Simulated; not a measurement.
# Ge2Nb2Hf, PBE: a self-consistent calculation at fixed positions

Program: an electronic-structure code (development build), plane waves with its own PAW datasets. The cell is a known structure type with other elements put in, at an estimated volume. It was generated, and needn't be a real material.

## Input

Lengths are in Å, energies in eV and positions fractional. Keys for the starting density, mixing and convergence are left out.

```yaml
crystal:
  lattice:
    - [0.0, 4.031583, 0.0]
    - [4.031583, 0.0, 0.0]
    - [2.015791, 2.015791, -5.437432]
  atoms:
    - { symbol: Ge, position: [0.384, 0.384, 0.232] }
    - { symbol: Ge, position: [0.616, 0.616, 0.768] }
    - { symbol: Nb, position: [0.75, 0.25, 0.5] }
    - { symbol: Nb, position: [0.25, 0.75, 0.5] }
    - { symbol: Hf, position: [0.0, 0.0, 0.0] }
kpoints:
  mp_grid: { grid: [5, 5, 4], shift: [0.0, 0.0, 0.5] }
magnetization:
  spin_polarized: false
scf:
  occupations: { method: cold, width: 0.0628 }
  lower_state_search: "off"
hamiltonian:
  pseudopotentials: { kind: paw }
  xc: pbe
basis:
  ecutwfc: 420
```

## Result

- Free energy: -33416.4892 eV per cell, -6683.2978 eV per atom (its zero depends on the PAW datasets)
- Energy extrapolated to zero smearing: -33416.4886 eV per cell
- Valence electrons: 80
- k-points at the start of the run: 30
- Spin: not polarised

Electrons near each atom are the smooth valence density's integral over a sphere (radii in Å: Ge 1.40, Nb 1.40, Hf 1.40). The spheres may overlap, only waves up to 11 Å⁻¹ are summed, and the values aren't ionic charges.

| Atom | Electrons |
|---|---|
| Ge 1 | 13.60 |
| Ge 2 | 13.60 |
| Nb 3 | 11.79 |
| Nb 4 | 11.79 |
| Hf 5 | 23.76 |

Long-wave Fourier components of the smooth valence density, as its integral over the cell times exp(-iG·r), in electrons:

| h k l | d, Å | Re | Im |
|---|---|---|---|
| 0 0 1 | 5.437 | 4.26 | 0.00 |
| 0 1 0 | 3.780 | 3.49 | 0.00 |
| 0 1 1 | 3.780 | 3.49 | 0.00 |
| 1 0 0 | 3.780 | 3.49 | 0.00 |
| 1 0 1 | 3.780 | 3.49 | 0.00 |
| 1 1 1 | 2.851 | 22.7 | 0.00 |
| 1 -1 0 | 2.851 | 22.7 | 0.00 |
| 0 0 2 | 2.719 | 10.3 | 0.00 |
| 0 1 2 | 2.696 | 26.5 | 0.00 |
| 0 1 -1 | 2.696 | 26.5 | 0.00 |
| 1 0 2 | 2.696 | 26.5 | 0.00 |
| 1 0 -1 | 2.696 | 26.5 | 0.00 |
| 1 1 2 | 2.525 | 28.1 | 0.00 |
| 1 -1 1 | 2.525 | 28.1 | 0.00 |

This state isn't known to be the ground state.
